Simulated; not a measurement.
# Si2Ni2La, r2SCAN: a self-consistent calculation at fixed positions

Program: an electronic-structure code (development build), plane waves with its own PAW datasets. The cell is a known structure type with other elements put in, at an estimated volume. It was generated, and needn't be a real material.

## Input

Lengths are in Å, energies in eV and positions fractional. Keys for the starting density, mixing and convergence are left out.

```yaml
crystal:
  lattice:
    - [0.0, 4.008362, 0.0]
    - [4.008362, 0.0, 0.0]
    - [2.004181, 2.004181, -5.016816]
  atoms:
    - { symbol: Si, position: [0.373, 0.373, 0.254] }
    - { symbol: Si, position: [0.627, 0.627, 0.746] }
    - { symbol: Ni, position: [0.75, 0.25, 0.5] }
    - { symbol: Ni, position: [0.25, 0.75, 0.5] }
    - { symbol: La, position: [0.0, 0.0, 0.0] }
kpoints:
  mp_grid: { grid: [5, 5, 4], shift: [0.5, 0.5, 0.5] }
magnetization:
  spin_polarized: false
scf:
  occupations: { method: fermi_dirac }
  lower_state_search: "off"
hamiltonian:
  pseudopotentials: { kind: paw }
  xc: r2scan
basis:
  ecutwfc: 500
```

## Result

- Free energy: -19237.2265 eV per cell, -3847.4453 eV per atom (its zero depends on the PAW datasets)
- Energy extrapolated to zero smearing: -19237.1587 eV per cell
- Valence electrons: 55
- k-points at the start of the run: 30
- Spin: not polarised

Electrons near each atom are the smooth valence density's integral over a sphere (radii in Å: Si 1.40, Ni 1.38, La 1.40). The spheres may overlap, only waves up to 11 Å⁻¹ are summed, and the values aren't ionic charges.

| Atom | Electrons |
|---|---|
| Si 1 | 3.67 |
| Si 2 | 3.67 |
| Ni 3 | 17.87 |
| Ni 4 | 17.87 |
| La 5 | 8.28 |

Long-wave Fourier components of the smooth valence density, as its integral over the cell times exp(-iG·r), in electrons:

| h k l | d, Å | Re | Im |
|---|---|---|---|
| 0 0 1 | 5.017 | -25.1 | 0.00 |
| 0 1 0 | 3.722 | 3.02 | 0.00 |
| 0 1 1 | 3.722 | 3.02 | 0.00 |
| 1 0 0 | 3.722 | 3.02 | 0.00 |
| 1 0 1 | 3.722 | 3.02 | 0.00 |
| 1 1 1 | 2.834 | -21.2 | 0.00 |
| 1 -1 0 | 2.834 | -21.2 | 0.00 |
| 0 1 2 | 2.568 | 3.82 | 0.00 |
| 0 1 -1 | 2.568 | 3.83 | 0.00 |
| 1 0 2 | 2.568 | 3.82 | 0.00 |
| 1 0 -1 | 2.568 | 3.83 | 0.00 |
| 0 0 2 | 2.508 | 26.2 | 0.00 |
| 1 1 0 | 2.468 | 27.1 | 0.00 |
| 1 1 2 | 2.468 | 27.1 | 0.00 |

This state isn't known to be the ground state.
